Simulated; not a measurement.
# Au4I3Te, a composed functional: a self-consistent calculation at fixed positions

Program: an electronic-structure code (development build), plane waves with its own PAW datasets. The cell is a crystal's, with a point defect. It was generated, and needn't be a real material.

## Input

Lengths are in Å, energies in eV and positions fractional. Keys for the starting density, mixing and convergence are left out.

```yaml
crystal:
  lattice:
    - [4.262885, -0.085609, -0.045678]
    - [-0.085609, 4.409909, -0.012869]
    - [-0.144176, -0.040618, 13.37775]
  atoms:
    - { symbol: Au, position: [0.98616, 0.007209, 0.008123] }
    - { symbol: Au, position: [0.461335, 0.036786, 0.492094] }
    - { symbol: Au, position: [0.477519, 0.494536, 0.995457] }
    - { symbol: Au, position: [0.045155, 0.498046, 0.507289] }
    - { symbol: I, position: [0.209807, 0.23384, 0.159402] }
    - { symbol: I, position: [0.254937, 0.258382, 0.647486] }
    - { symbol: I, position: [0.74572, 0.754276, 0.333762] }
    - { symbol: Te, position: [0.733781, 0.759558, 0.839378] }
kpoints:
  mp_grid: { grid: [3, 3, 1], shift: [0, 0, 0] }
magnetization:
  spin_polarized: false
scf:
  occupations: { method: fermi_dirac, width: 0.0274 }
hamiltonian:
  pseudopotentials: { kind: paw }
  xc: { preset: r2scan0, exx: 0.167 }
basis:
  ecutwfc: 500
```

## Result

The hybrid ran on the mesh above. Its free energy and density were then corrected to a 4×4×2 mesh, by adding the change that an r2SCAN run showed between the two meshes.

- Free energy: -82223.8306 eV per cell, -10277.9788 eV per atom (its zero depends on the PAW datasets)
- Valence electrons: 143
- k-points at the start of the run: 5
- Spin: not polarised

Electrons near each atom are the smooth valence density's integral over a sphere (radii in Å: Au 1.40, I 1.40, Te 1.40). The spheres may overlap, only waves up to 11 Å⁻¹ are summed, and the values aren't ionic charges.

| Atom | Electrons |
|---|---|
| Au 1 | 17.96 |
| Au 2 | 17.89 |
| Au 3 | 17.78 |
| Au 4 | 17.99 |
| I 5 | 15.21 |
| I 6 | 15.33 |
| I 7 | 15.06 |
| Te 8 | 14.00 |

Long-wave Fourier components of the smooth valence density, as its integral over the cell times exp(-iG·r), in electrons:

| h k l | d, Å | Re | Im |
|---|---|---|---|
| 0 0 1 | 13.375 | -1.01 | -2.35 |
| 0 0 2 | 6.688 | 44.0 | -2.95 |
| 0 0 3 | 4.458 | 0.35 | 3.00 |
| 0 1 0 | 4.407 | 1.30 | -5.65 |
| 1 0 0 | 4.260 | 1.16 | -8.95 |
| 0 1 -1 | 4.194 | 1.34 | 6.94 |
| 0 1 1 | 4.178 | 1.97 | -0.79 |
| 1 0 -1 | 4.085 | 0.79 | 11.1 |
| 1 0 1 | 4.034 | 2.58 | 4.13 |
| 0 1 -2 | 3.691 | 40.5 | -7.52 |
| 0 1 2 | 3.669 | -42.7 | -5.96 |
| 1 0 -2 | 3.629 | 40.4 | -2.04 |
| 1 0 2 | 3.558 | -41.0 | -18.2 |
| 0 0 4 | 3.344 | 21.8 | -4.12 |

This state isn't known to be the ground state.
